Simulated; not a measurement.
# Te9Hf4, r2SCAN: a self-consistent calculation at fixed positions

Program: an electronic-structure code (development build), plane waves with its own PAW datasets. The system is an isolated atom, molecule or cluster in a periodic box.

## Input

Lengths are in Å, energies in eV and positions fractional. Keys for the starting density, mixing and convergence are left out.

```yaml
crystal:
  lattice:
    - [15.305942, 0.0, 0.0]
    - [0.0, 15.653772, 0.0]
    - [0.0, 0.0, 16.320182]
  atoms:
    - { symbol: Te, position: [0.654818778, 0.688136788, 0.560769727] }
    - { symbol: Hf, position: [0.693321541, 0.573603959, 0.423660532] }
    - { symbol: Te, position: [0.459981377, 0.700136005, 0.413702259] }
    - { symbol: Te, position: [0.588048544, 0.544155773, 0.287619495] }
    - { symbol: Hf, position: [0.654875041, 0.524466981, 0.639024328] }
    - { symbol: Te, position: [0.421577402, 0.653445979, 0.62923521] }
    - { symbol: Te, position: [0.544777001, 0.487920077, 0.505351572] }
    - { symbol: Te, position: [0.508425872, 0.438553416, 0.712380505] }
    - { symbol: Hf, position: [0.587267977, 0.380541457, 0.362841867] }
    - { symbol: Te, position: [0.350224851, 0.508816323, 0.35427707] }
    - { symbol: Hf, position: [0.54354673, 0.328122476, 0.579430151] }
    - { symbol: Te, position: [0.306678459, 0.462884978, 0.568837512] }
    - { symbol: Te, position: [0.436108089, 0.299863995, 0.437493877] }
kpoints:
  mp_grid: { grid: [1, 1, 1], shift: [0.0, 0.0, 0.0] }
magnetization:
  spin_polarized: false
scf:
  occupations: { method: gaussian, width: 0.1036 }
  lower_state_search: "off"
hamiltonian:
  pseudopotentials: { kind: paw }
  xc: r2scan
basis:
  ecutwfc: 500
```

## Result

- Free energy: -125872.8485 eV per cell, -9682.5268 eV per atom (its zero depends on the PAW datasets)
- Energy extrapolated to zero smearing: -125872.7817 eV per cell
- Valence electrons: 248
- k-points at the start of the run: 1
- Spin: not polarised

Electrons near each atom are the smooth valence density's integral over a sphere (radii in Å: Te 1.40, Hf 1.40). The spheres may overlap, only waves up to 11 Å⁻¹ are summed, and the values aren't ionic charges.

| Atom | Electrons |
|---|---|
| Te 1 | 14.09 |
| Hf 2 | 23.70 |
| Te 3 | 13.82 |
| Te 4 | 14.13 |
| Hf 5 | 23.73 |
| Te 6 | 13.82 |
| Te 7 | 14.21 |
| Te 8 | 14.12 |
| Hf 9 | 23.69 |
| Te 10 | 13.82 |
| Hf 11 | 23.76 |
| Te 12 | 13.82 |
| Te 13 | 14.10 |

Long-wave Fourier components of the smooth valence density, as its integral over the cell times exp(-iG·r), in electrons:

| h k l | d, Å | Re | Im |
|---|---|---|---|
| 0 0 1 | 16.320 | -178 | -1.58 |
| 0 1 0 | 15.654 | -179 | -2.53 |
| 1 0 0 | 15.306 | -180 | 46.1 |
| 0 1 1 | 11.297 | 122 | 2.67 |
| 0 1 -1 | 11.297 | 123 | 0.17 |
| 1 0 1 | 11.164 | 127 | -31.8 |
| 1 0 -1 | 11.164 | 125 | -32.2 |
| 1 1 0 | 10.944 | 113 | -24.1 |
| 1 -1 0 | 10.944 | 135 | -51.6 |
| 1 1 1 | 9.089 | -72.8 | 14.3 |
| 1 1 -1 | 9.089 | -67.1 | 14.5 |
| 1 -1 1 | 9.089 | -95.1 | 37.2 |
| 1 -1 -1 | 9.089 | -91.3 | 34.6 |
| 0 0 2 | 8.160 | 40.9 | 0.13 |

This state isn't known to be the ground state.
